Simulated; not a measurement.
# LaRh3B, a composed functional: a self-consistent calculation at fixed positions

Program: an electronic-structure code (development build), plane waves with its own PAW datasets. The cell is disordered. It was generated, and needn't be a real material.

## Input

Lengths are in Å, energies in eV and positions fractional. Keys for the starting density, mixing and convergence are left out.

```yaml
crystal:
  lattice:
    - [4.199429, -0.046543, -0.412234]
    - [0.705985, 4.528159, -0.019825]
    - [0.725508, -0.763348, 4.471919]
  atoms:
    - { symbol: La, position: [0.297992, 0.141586, 0.909406] }
    - { symbol: Rh, position: [0.837366, 0.652406, 0.089133] }
    - { symbol: Rh, position: [0.241753, 0.834601, 0.371342] }
    - { symbol: Rh, position: [0.572077, 0.368037, 0.430981] }
    - { symbol: B, position: [0.415014, 0.620003, 0.895262] }
kpoints:
  mp_grid: { grid: [4, 4, 4], shift: [0.5, 0.0, 0.5] }
magnetization:
  spin_polarized: false
scf:
  occupations: { method: fermi_dirac }
  lower_state_search: "off"
hamiltonian:
  pseudopotentials: { kind: paw }
  xc: { exchange: { slater: 0.23, rpbe: 0.77 }, correlation: pbe }
basis:
  ecutwfc: 420
```

## Result

- Free energy: -25459.9348 eV per cell, -5091.9870 eV per atom (its zero depends on the PAW datasets)
- Energy extrapolated to zero smearing: -25459.8417 eV per cell
- Valence electrons: 65
- k-points at the start of the run: 32
- Spin: not polarised

Electrons near each atom are the smooth valence density's integral over a sphere (radii in Å: La 1.40, Rh 1.40, B 1.15). The spheres may overlap, only waves up to 11 Å⁻¹ are summed, and the values aren't ionic charges.

| Atom | Electrons |
|---|---|
| La 1 | 8.67 |
| Rh 2 | 16.52 |
| Rh 3 | 16.51 |
| Rh 4 | 16.31 |
| B 5 | 2.96 |

Long-wave Fourier components of the smooth valence density, as its integral over the cell times exp(-iG·r), in electrons:

| h k l | d, Å | Re | Im |
|---|---|---|---|
| 0 0 1 | 4.529 | -2.90 | -18.0 |
| 0 1 0 | 4.481 | -7.49 | 9.06 |
| 1 0 0 | 4.161 | -7.90 | -3.19 |
| 0 1 -1 | 3.466 | -11.2 | 3.18 |
| 1 1 0 | 3.314 | 6.48 | -3.96 |
| 1 0 1 | 3.205 | 13.4 | 6.45 |
| 0 1 1 | 2.964 | 7.96 | 9.28 |
| 1 0 -1 | 2.941 | 9.49 | 7.63 |
| 1 -1 0 | 2.839 | 0.83 | -26.6 |
| 1 1 -1 | 2.735 | -23.1 | 3.96 |
| 1 1 1 | 2.618 | -24.5 | -7.52 |
| 1 -1 1 | 2.596 | -3.53 | 6.70 |
| 0 0 2 | 2.265 | 9.28 | 9.37 |
| 1 -1 -1 | 2.252 | 15.8 | -0.14 |

This state isn't known to be the ground state.
